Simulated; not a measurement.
# BaF2, r2SCAN: a self-consistent calculation at fixed positions

Program: an electronic-structure code (development build), plane waves with its own PAW datasets. The cell is strained, with displaced atoms. It was generated, and needn't be a real material.

## Input

Lengths are in Å, energies in eV and positions fractional. Keys for the starting density, mixing and convergence are left out.

```yaml
crystal:
  lattice:
    - [-0.029937, 3.09862, 3.061899]
    - [3.055956, -0.002747, 3.034709]
    - [3.093329, 3.108804, -0.04012]
  atoms:
    - { symbol: Ba, position: [0.046658, 0.977676, 0.981942] }
    - { symbol: F, position: [0.314429, 0.222998, 0.264085] }
    - { symbol: F, position: [0.777849, 0.704573, 0.708692] }
kpoints:
  mp_grid: { grid: [5, 5, 5], shift: [0.0, 0.0, 0.5] }
magnetization:
  spin_polarized: false
scf:
  occupations: { method: fermi_dirac }
  lower_state_search: "off"
hamiltonian:
  pseudopotentials: { kind: paw }
  xc: r2scan
basis:
  ecutwfc: 500
```

## Result

- Free energy: -7590.5819 eV per cell, -2530.1940 eV per atom (its zero depends on the PAW datasets)
- Energy extrapolated to zero smearing: -7590.5819 eV per cell
- Valence electrons: 24
- k-points at the start of the run: 63
- Spin: not polarised

Electrons near each atom are the smooth valence density's integral over a sphere (radii in Å: Ba 1.40, F 0.96). The spheres may overlap, only waves up to 11 Å⁻¹ are summed, and the values aren't ionic charges.

| Atom | Electrons |
|---|---|
| Ba 1 | 7.37 |
| F 2 | 6.74 |
| F 3 | 6.74 |

Long-wave Fourier components of the smooth valence density, as its integral over the cell times exp(-iG·r), in electrons:

| h k l | d, Å | Re | Im |
|---|---|---|---|
| 0 0 1 | 3.599 | 2.51 | 0.34 |
| 1 0 0 | 3.583 | 3.08 | -0.94 |
| 0 1 0 | 3.541 | 3.81 | 0.48 |
| 1 1 1 | 3.537 | 8.65 | -0.08 |
| 1 0 1 | 3.105 | -7.08 | 1.56 |
| 0 1 1 | 3.089 | -6.99 | -2.49 |
| 1 1 0 | 3.068 | -7.57 | 0.15 |
| 1 0 -1 | 2.201 | 9.64 | -3.85 |
| 1 1 2 | 2.192 | 9.11 | 0.94 |
| 1 -1 0 | 2.187 | 9.00 | -4.98 |
| 0 1 -1 | 2.187 | 10.1 | 1.28 |
| 2 1 1 | 2.178 | 8.94 | -2.55 |
| 1 2 1 | 2.153 | 9.09 | 2.12 |
| 1 0 2 | 1.877 | 3.92 | -0.44 |

This state isn't known to be the ground state.
